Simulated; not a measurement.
# Sc2Si2Sm2, r2SCAN: a self-consistent calculation at fixed positions

Program: an electronic-structure code (development build), plane waves with its own PAW datasets. The cell is strained, with displaced atoms. It was generated, and needn't be a real material.

## Input

Lengths are in Å, energies in eV and positions fractional. Keys for the starting density, mixing and convergence are left out.

```yaml
crystal:
  lattice:
    - [-0.022056, 4.210778, 0.03077]
    - [4.284767, -0.022056, -0.013605]
    - [2.156232, 2.0381, -7.791665]
  atoms:
    - { symbol: Sc, position: [0.521821, 0.011106, 0.005521] }
    - { symbol: Sc, position: [0.949937, 0.524604, 0.988011] }
    - { symbol: Si, position: [0.155799, 0.165326, 0.755076] }
    - { symbol: Si, position: [0.85601, 0.876952, 0.223861] }
    - { symbol: Sm, position: [0.329461, 0.35616, 0.339902] }
    - { symbol: Sm, position: [0.671926, 0.651955, 0.646275] }
kpoints:
  mp_grid: { grid: [5, 5, 3], shift: [0.5, 0.5, 0.5] }
magnetization:
  spin_polarized: false
scf:
  occupations: { method: gaussian, width: 0.1144 }
  lower_state_search: standard
hamiltonian:
  pseudopotentials: { kind: paw }
  xc: r2scan
basis:
  ecutwfc: 500
```

## Result

- Free energy: -22068.4774 eV per cell, -3678.0796 eV per atom (its zero depends on the PAW datasets)
- Energy extrapolated to zero smearing: -22068.4381 eV per cell
- Valence electrons: 62
- k-points at the start of the run: 38
- Spin: not polarised

Electrons near each atom are the smooth valence density's integral over a sphere (radii in Å: Sc 1.40, Si 1.40, Sm 1.40). The spheres may overlap, only waves up to 11 Å⁻¹ are summed, and the values aren't ionic charges.

| Atom | Electrons |
|---|---|
| Sc 1 | 9.70 |
| Sc 2 | 9.64 |
| Si 3 | 3.40 |
| Si 4 | 3.48 |
| Sm 5 | 13.71 |
| Sm 6 | 13.72 |

Long-wave Fourier components of the smooth valence density, as its integral over the cell times exp(-iG·r), in electrons:

| h k l | d, Å | Re | Im |
|---|---|---|---|
| 0 0 1 | 7.800 | 4.25 | -0.25 |
| 0 1 1 | 4.138 | -3.37 | -0.60 |
| 0 1 0 | 4.125 | -10.7 | 0.67 |
| 1 0 0 | 4.080 | -8.44 | 3.43 |
| 1 0 1 | 4.050 | -6.78 | 4.07 |
| 0 0 2 | 3.900 | 3.69 | -0.61 |
| 0 1 2 | 3.317 | 16.7 | 0.21 |
| 0 1 -1 | 3.296 | 16.8 | 0.46 |
| 1 0 -1 | 3.296 | 16.3 | 1.64 |
| 1 0 2 | 3.249 | 16.7 | 5.78 |
| 1 -1 0 | 3.019 | 7.71 | -1.79 |
| 1 1 1 | 2.988 | 6.95 | 0.10 |
| 1 -1 -1 | 2.829 | -22.6 | -1.78 |
| 1 -1 1 | 2.801 | -17.9 | -2.87 |

This state isn't known to be the ground state.
